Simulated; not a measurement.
# Cs2LiCl5, PBE: a self-consistent calculation at fixed positions

Program: an electronic-structure code (development build), plane waves with its own PAW datasets. The cell is a crystal's, with a point defect. It was generated, and needn't be a real material.

## Input

Lengths are in Å, energies in eV and positions fractional. Keys for the starting density, mixing and convergence are left out.

```yaml
crystal:
  lattice:
    - [-0.079417, 5.112753, 5.077897]
    - [5.003432, -0.041044, 5.039524]
    - [5.041697, 5.112644, -0.079309]
  atoms:
    - { symbol: Cs, position: [0.239318, 0.237218, 0.255556] }
    - { symbol: Cs, position: [0.751968, 0.767327, 0.74662] }
    - { symbol: Li, position: [0.058613, 0.020001, 0.907767] }
    - { symbol: Cl, position: [0.75577, 0.248191, 0.234475] }
    - { symbol: Cl, position: [0.231377, 0.768982, 0.246494] }
    - { symbol: Cl, position: [0.233976, 0.74305, 0.791512] }
    - { symbol: Cl, position: [0.745657, 0.274261, 0.738015] }
    - { symbol: Cl, position: [0.758046, 0.783037, 0.203834] }
kpoints:
  mp_grid: { grid: [3, 3, 3], shift: [0.0, 0.5, 0.0] }
magnetization:
  spin_polarized: false
scf:
  occupations: { method: fermi_dirac }
  lower_state_search: "off"
hamiltonian:
  pseudopotentials: { kind: paw }
  xc: pbe
basis:
  ecutwfc: 420
```

## Result

- Free energy: -16953.1794 eV per cell, -2119.1474 eV per atom (its zero depends on the PAW datasets)
- Energy extrapolated to zero smearing: -16952.9900 eV per cell
- Valence electrons: 56
- k-points at the start of the run: 14
- Spin: not polarised

Electrons near each atom are the smooth valence density's integral over a sphere (radii in Å: Cs 1.40, Li 1.40, Cl 1.28). The spheres may overlap, only waves up to 11 Å⁻¹ are summed, and the values aren't ionic charges.

| Atom | Electrons |
|---|---|
| Cs 1 | 6.69 |
| Cs 2 | 6.69 |
| Li 3 | 2.89 |
| Cl 4 | 6.04 |
| Cl 5 | 6.07 |
| Cl 6 | 6.16 |
| Cl 7 | 6.09 |
| Cl 8 | 6.02 |

Long-wave Fourier components of the smooth valence density, as its integral over the cell times exp(-iG·r), in electrons:

| h k l | d, Å | Re | Im |
|---|---|---|---|
| 1 0 0 | 5.932 | 4.40 | 5.23 |
| 0 0 1 | 5.931 | 5.14 | -4.61 |
| 0 1 0 | 5.872 | 4.41 | 5.62 |
| 1 1 1 | 5.809 | 2.33 | 6.20 |
| 1 0 1 | 5.133 | -4.22 | -0.33 |
| 1 1 0 | 5.097 | 7.46 | 0.17 |
| 0 1 1 | 5.061 | -4.01 | 1.35 |
| 1 0 -1 | 3.634 | 5.68 | -0.64 |
| 0 1 -1 | 3.632 | 5.93 | 3.33 |
| 1 -1 0 | 3.619 | -2.96 | -1.32 |
| 2 1 1 | 3.602 | 5.77 | -0.53 |
| 1 1 2 | 3.589 | -3.35 | 3.20 |
| 1 2 1 | 3.550 | 5.57 | -0.62 |
| 1 1 -1 | 3.098 | 1.32 | -4.57 |

This state isn't known to be the ground state.
